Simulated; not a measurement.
# V2F4, PBE0: a self-consistent calculation at fixed positions

Program: an electronic-structure code (development build), plane waves with its own PAW datasets. The cell is a known structure type with other elements put in, at an estimated volume. It was generated, and needn't be a real material.

## Input

Lengths are in Å, energies in eV and positions fractional. Keys for the starting density, mixing and convergence are left out.

```yaml
crystal:
  lattice:
    - [4.83656545, 0.0, 0.0]
    - [0.0, 4.83656545, 0.0]
    - [0.0, 0.0, 3.40985795]
  atoms:
    - { symbol: V, position: [0.0, 0.0, 0.0], spin: 2.0 }
    - { symbol: V, position: [0.5, 0.5, 0.5], spin: -2.0 }
    - { symbol: F, position: [0.301, 0.301, 0.0], spin: 0.0 }
    - { symbol: F, position: [0.199, 0.801, 0.5], spin: 0.0 }
    - { symbol: F, position: [0.699, 0.699, 0.0], spin: 0.0 }
    - { symbol: F, position: [0.801, 0.199, 0.5], spin: 0.0 }
kpoints:
  mp_grid: { grid: [4, 4, 5], shift: [0, 0, 0] }
magnetization:
  spin_polarized: true
scf:
  occupations: { method: fermi_dirac }
hamiltonian:
  pseudopotentials: { kind: paw }
  xc: pbe0
basis:
  ecutwfc: 420
```

## Result

- Free energy: -9062.9126 eV per cell, -1510.4854 eV per atom (its zero depends on the PAW datasets)
- Energy extrapolated to zero smearing: -9062.9126 eV per cell
- Valence electrons: 54
- k-points at the start of the run: 21
- Spin: collinear
- Total spin moment of the cell: about 0.0 μB

Electrons near each atom are the smooth valence density's integral over a sphere (radii in Å: V 1.40, F 0.96). The spheres may overlap, only waves up to 11 Å⁻¹ are summed, and the values aren't ionic charges. The spin moments are the program's own, from other spheres that don't overlap.

| Atom | Electrons | Spin moment, μB |
|---|---|---|
| V 1 | 12.00 | 2.27 |
| V 2 | 12.00 | -2.27 |
| F 3 | 6.77 | 0.00 |
| F 4 | 6.77 | 0.00 |
| F 5 | 6.77 | 0.00 |
| F 6 | 6.77 | 0.00 |

Long-wave Fourier components of the smooth valence density, as its integral over the cell times exp(-iG·r), in electrons:

| h k l | d, Å | Re | Im |
|---|---|---|---|
| 1 1 0 | 3.420 | 20.3 | 0.00 |
| 1 -1 0 | 3.420 | 20.3 | 0.00 |
| 0 1 1 | 2.787 | 9.27 | 0.00 |
| 0 1 -1 | 2.787 | 9.27 | 0.00 |
| 1 0 1 | 2.787 | 9.27 | 0.00 |
| 1 0 -1 | 2.787 | 9.27 | 0.00 |
| 0 2 0 | 2.418 | -1.10 | 0.00 |
| 2 0 0 | 2.418 | -1.10 | 0.00 |
| 1 1 1 | 2.415 | -17.3 | 0.00 |
| 1 1 -1 | 2.415 | -17.3 | 0.00 |
| 1 -1 1 | 2.415 | 17.3 | 0.00 |
| 1 -1 -1 | 2.415 | 17.3 | 0.00 |
| 1 2 0 | 2.163 | 9.83 | 0.00 |
| 1 -2 0 | 2.163 | -9.83 | 0.00 |

This state isn't known to be the ground state. A hybrid can settle in a wrong state on a partly filled d or f shell, so these values are doubtful.
